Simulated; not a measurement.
# AsO2C2SiBr9, PBE: a self-consistent calculation at fixed positions

Program: an electronic-structure code (development build), plane waves with its own PAW datasets. The system is an isolated atom, molecule or cluster in a periodic box.

## Input

Lengths are in Å, energies in eV and positions fractional. Keys for the starting density, mixing and convergence are left out.

```yaml
crystal:
  lattice:
    - [14.457485, 0.0, 0.0]
    - [0.0, 15.544325, 0.0]
    - [0.0, 0.0, 13.744273]
  atoms:
    - { symbol: As, position: [0.560056236, 0.467206001, 0.426925104] }
    - { symbol: O, position: [0.540173164, 0.57220254, 0.362481364] }
    - { symbol: C, position: [0.586680086, 0.641029067, 0.405682183] }
    - { symbol: O, position: [0.445819446, 0.426751904, 0.419619054] }
    - { symbol: Si, position: [0.419186272, 0.342978381, 0.503779363] }
    - { symbol: C, position: [0.388463798, 0.390615439, 0.622836911] }
    - { symbol: Br, position: [0.625205888, 0.390003822, 0.289116565] }
    - { symbol: Br, position: [0.725146026, 0.62533454, 0.388913845] }
    - { symbol: Br, position: [0.563932445, 0.744363477, 0.319175668] }
    - { symbol: Br, position: [0.551070927, 0.666758035, 0.534848913] }
    - { symbol: Br, position: [0.319717692, 0.255636523, 0.450328245] }
    - { symbol: Br, position: [0.56489693, 0.2665867, 0.529272282] }
    - { symbol: Br, position: [0.274853974, 0.461166379, 0.6011474] }
    - { symbol: Br, position: [0.354126754, 0.29377693, 0.710883435] }
    - { symbol: Br, position: [0.486212548, 0.458150491, 0.68248952] }
kpoints:
  mp_grid: { grid: [1, 1, 1], shift: [0.0, 0.0, 0.0] }
magnetization:
  spin_polarized: false
scf:
  occupations: { method: methfessel_paxton, width: 0.03 }
  lower_state_search: "off"
hamiltonian:
  pseudopotentials: { kind: paw }
  xc: pbe
basis:
  ecutwfc: 420
```

## Result

- Free energy: -32177.2154 eV per cell, -2145.1477 eV per atom (its zero depends on the PAW datasets)
- Energy extrapolated to zero smearing: -32177.2154 eV per cell
- Valence electrons: 102
- k-points at the start of the run: 1
- Spin: not polarised

Electrons near each atom are the smooth valence density's integral over a sphere (radii in Å: As 1.40, O 0.95, C 1.06, Si 1.40, Br 1.40). The spheres may overlap, only waves up to 11 Å⁻¹ are summed, and the values aren't ionic charges.

| Atom | Electrons |
|---|---|
| As 1 | 14.52 |
| O 2 | 5.83 |
| C 3 | 4.18 |
| O 4 | 5.76 |
| Si 5 | 4.28 |
| C 6 | 3.89 |
| Br 7 | 6.03 |
| Br 8 | 6.09 |
| Br 9 | 6.09 |
| Br 10 | 6.21 |
| Br 11 | 6.18 |
| Br 12 | 6.02 |
| Br 13 | 6.09 |
| Br 14 | 6.10 |
| Br 15 | 6.14 |

Long-wave Fourier components of the smooth valence density, as the integral over the cell of the density times exp(-iG·r), in electrons:

| h k l | d, Å | Re | Im |
|---|---|---|---|
| 0 1 0 | 15.544 | -62.1 | -15.9 |
| 1 0 0 | 14.457 | -73.8 | 2.91 |
| 0 0 1 | 13.744 | -70.6 | -13.1 |
| 1 1 0 | 10.586 | 24.9 | 5.75 |
| 1 -1 0 | 10.586 | 66.4 | -14.2 |
| 0 1 1 | 10.296 | 57.4 | 18.9 |
| 0 1 -1 | 10.296 | 29.2 | 2.43 |
| 1 0 1 | 9.961 | 74.0 | 9.71 |
| 1 0 -1 | 9.961 | 28.6 | -13.0 |
| 1 1 1 | 8.387 | -42.5 | -13.7 |
| 1 1 -1 | 8.387 | 7.28 | 4.40 |
| 1 -1 1 | 8.387 | -52.7 | 3.42 |
| 1 -1 -1 | 8.387 | -40.4 | 16.0 |
| 0 2 0 | 7.772 | 3.70 | 13.7 |

This state isn't known to be the ground state.
